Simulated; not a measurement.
# MnPt3N2Bi2Ca6, BLYP +U: a self-consistent calculation at fixed positions

Program: an electronic-structure code (development build), plane waves with its own PAW datasets. The cell is a stack of two films. It was generated, and needn't be a real material.

## Input

Lengths are in Å, energies in eV and positions fractional. Keys for the starting density, mixing and convergence are left out.

```yaml
crystal:
  lattice:
    - [4.474678, 0.020051, -0.000235]
    - [-0.020051, -4.44204, -0.004743]
    - [-0.000816, 0.016488, 15.457809]
  atoms:
    - { symbol: Mn, position: [0.730943, 0.280872, 0.05524] }
    - { symbol: Pt, position: [0.709657, 0.782323, 0.140161] }
    - { symbol: Pt, position: [0.187519, 0.240154, 0.148642] }
    - { symbol: Pt, position: [0.209384, 0.798848, 0.060999] }
    - { symbol: "N", position: [0.009929, 0.076005, 0.29561] }
    - { symbol: "N", position: [0.051919, 0.070874, 0.701587] }
    - { symbol: Bi, position: [0.514856, 0.669997, 0.517858] }
    - { symbol: Bi, position: [0.481101, 0.630286, 0.906384] }
    - { symbol: Ca, position: [0.533659, 0.110038, 0.297247] }
    - { symbol: Ca, position: [0.493588, 0.093087, 0.704797] }
    - { symbol: Ca, position: [0.005207, 0.634002, 0.304549] }
    - { symbol: Ca, position: [0.036962, 0.567047, 0.696178] }
    - { symbol: Ca, position: [0.999363, 0.064952, 0.503035] }
    - { symbol: Ca, position: [0.974419, 0.096432, 0.905517] }
kpoints:
  mp_grid: { grid: [4, 4, 2], shift: [0.5, 0.5, 0.5] }
magnetization:
  spin_polarized: true
scf:
  occupations: { method: fermi_dirac }
hamiltonian:
  pseudopotentials: { kind: paw }
  xc: blyp
  hubbard:
    projectors: all-electron-ortho-atomic
    sites: [{ species: Mn, l: d, u: 5.52, j: 0.69 }]
basis:
  ecutwfc: 420
```

## Result

- Free energy: -78112.9124 eV per cell, -5579.4937 eV per atom (its zero depends on the PAW datasets)
- Energy extrapolated to zero smearing: -78112.7944 eV per cell
- Valence electrons: 169
- k-points at the start of the run: 16
- Spin: collinear
- Total spin moment of the cell: about 4.8 μB

Electrons near each atom are the smooth valence density's integral over a sphere (radii in Å: Mn 1.40, Pt 1.40, N 1.02, Bi 1.40, Ca 1.40). The spheres may overlap, only waves up to 11 Å⁻¹ are summed, and the values aren't ionic charges. The spin moments are the program's own, from other spheres that don't overlap.

| Atom | Electrons | Spin moment, μB |
|---|---|---|
| Mn 1 | 14.18 | 4.26 |
| Pt 2 | 17.13 | 0.09 |
| Pt 3 | 17.10 | 0.08 |
| Pt 4 | 17.24 | 0.04 |
| N 5 | 4.87 | -0.01 |
| N 6 | 4.88 | 0.00 |
| Bi 7 | 13.09 | 0.00 |
| Bi 8 | 13.06 | 0.00 |
| Ca 9 | 8.80 | 0.00 |
| Ca 10 | 8.90 | 0.00 |
| Ca 11 | 8.95 | 0.00 |
| Ca 12 | 8.74 | 0.00 |
| Ca 13 | 8.53 | 0.00 |
| Ca 14 | 8.57 | 0.01 |

Eigenvalues of the Hubbard occupation matrices (spin up; spin down):

- Mn 1 3d: 0.99 0.99 0.99 0.99 1.00; 0.05 0.06 0.08 0.10 0.12

Long-wave Fourier components of the smooth valence density, as its integral over the cell times exp(-iG·r), in electrons:

| h k l | d, Å | Re | Im |
|---|---|---|---|
| 0 0 1 | 15.458 | 33.0 | -24.0 |
| 0 0 2 | 7.729 | 8.50 | -35.3 |
| 0 0 3 | 5.153 | -5.24 | -13.4 |
| 1 0 0 | 4.474 | 5.32 | -2.33 |
| 0 1 0 | 4.442 | 13.8 | 7.53 |
| 1 0 -1 | 4.298 | -3.17 | 5.44 |
| 1 0 1 | 4.298 | 3.49 | -6.51 |
| 0 1 -1 | 4.272 | 0.74 | 4.79 |
| 0 1 1 | 4.267 | -1.74 | -7.03 |
| 1 0 -2 | 3.873 | -7.47 | 7.50 |
| 1 0 2 | 3.872 | -12.6 | -0.33 |
| 0 0 4 | 3.864 | -5.12 | -5.46 |
| 0 1 -2 | 3.855 | -4.92 | 17.0 |
| 0 1 2 | 3.848 | -6.86 | 8.41 |

This state isn't known to be the ground state.
